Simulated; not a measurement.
# CuO, a composed functional: a self-consistent calculation at fixed positions

Program: an electronic-structure code (development build), plane waves with its own PAW datasets. The cell is a known structure type with other elements put in, at an estimated volume. It was generated, and needn't be a real material.

## Input

Lengths are in Å, energies in eV and positions fractional. Keys for the starting density, mixing and convergence are left out.

```yaml
crystal:
  lattice:
    - [0.0, 2.079365, 2.079365]
    - [2.079365, 0.0, 2.079365]
    - [2.079365, 2.079365, 0.0]
  atoms:
    - { symbol: Cu, position: [0.0, 0.0, 0.0], spin: 1.0 }
    - { symbol: O, position: [0.5, 0.5, 0.5] }
kpoints:
  mp_grid: { grid: [7, 7, 7], shift: [0, 0, 0] }
magnetization:
  spin_polarized: true
scf:
  occupations: { method: fermi_dirac }
hamiltonian:
  pseudopotentials: { kind: paw }
  xc:
    exchange: pbe
    correlation: pbe
    exx: { coeff: 0.191, omega: 0.333 }
basis:
  ecutwfc: 420
```

## Result

- Free energy: -7189.7527 eV per cell, -3594.8764 eV per atom (its zero depends on the PAW datasets)
- Energy extrapolated to zero smearing: -7189.7429 eV per cell
- Valence electrons: 25
- k-points at the start of the run: 20
- Spin: collinear
- Total spin moment of the cell: about 1.0 μB

Electrons near each atom are the smooth valence density's integral over a sphere (radii in Å: Cu 1.40, O 0.95). The spheres may overlap, only waves up to 11 Å⁻¹ are summed, and the values aren't ionic charges. The spin moments are the program's own, from other spheres that don't overlap.

| Atom | Electrons | Spin moment, μB |
|---|---|---|
| Cu 1 | 18.90 | 0.65 |
| O 2 | 5.69 | 0.38 |

Long-wave Fourier components of the smooth valence density, as its integral over the cell times exp(-iG·r), in electrons:

| h k l | d, Å | Re | Im |
|---|---|---|---|
| 0 0 1 | 2.401 | 9.20 | 0.00 |
| 0 1 0 | 2.401 | 9.20 | 0.00 |
| 1 0 0 | 2.401 | 9.20 | 0.00 |
| 1 1 1 | 2.401 | 9.20 | 0.00 |
| 0 1 1 | 2.079 | 14.9 | 0.00 |
| 1 0 1 | 2.079 | 14.9 | 0.00 |
| 1 1 0 | 2.079 | 14.9 | 0.00 |
| 0 1 -1 | 1.470 | 10.1 | 0.00 |
| 1 0 -1 | 1.470 | 10.1 | 0.00 |
| 1 1 2 | 1.470 | 10.1 | 0.00 |
| 1 2 1 | 1.470 | 10.1 | 0.00 |
| 1 -1 0 | 1.470 | 10.1 | 0.00 |
| 2 1 1 | 1.470 | 10.1 | 0.00 |
| 0 1 2 | 1.254 | 5.66 | 0.00 |

This state isn't known to be the ground state.
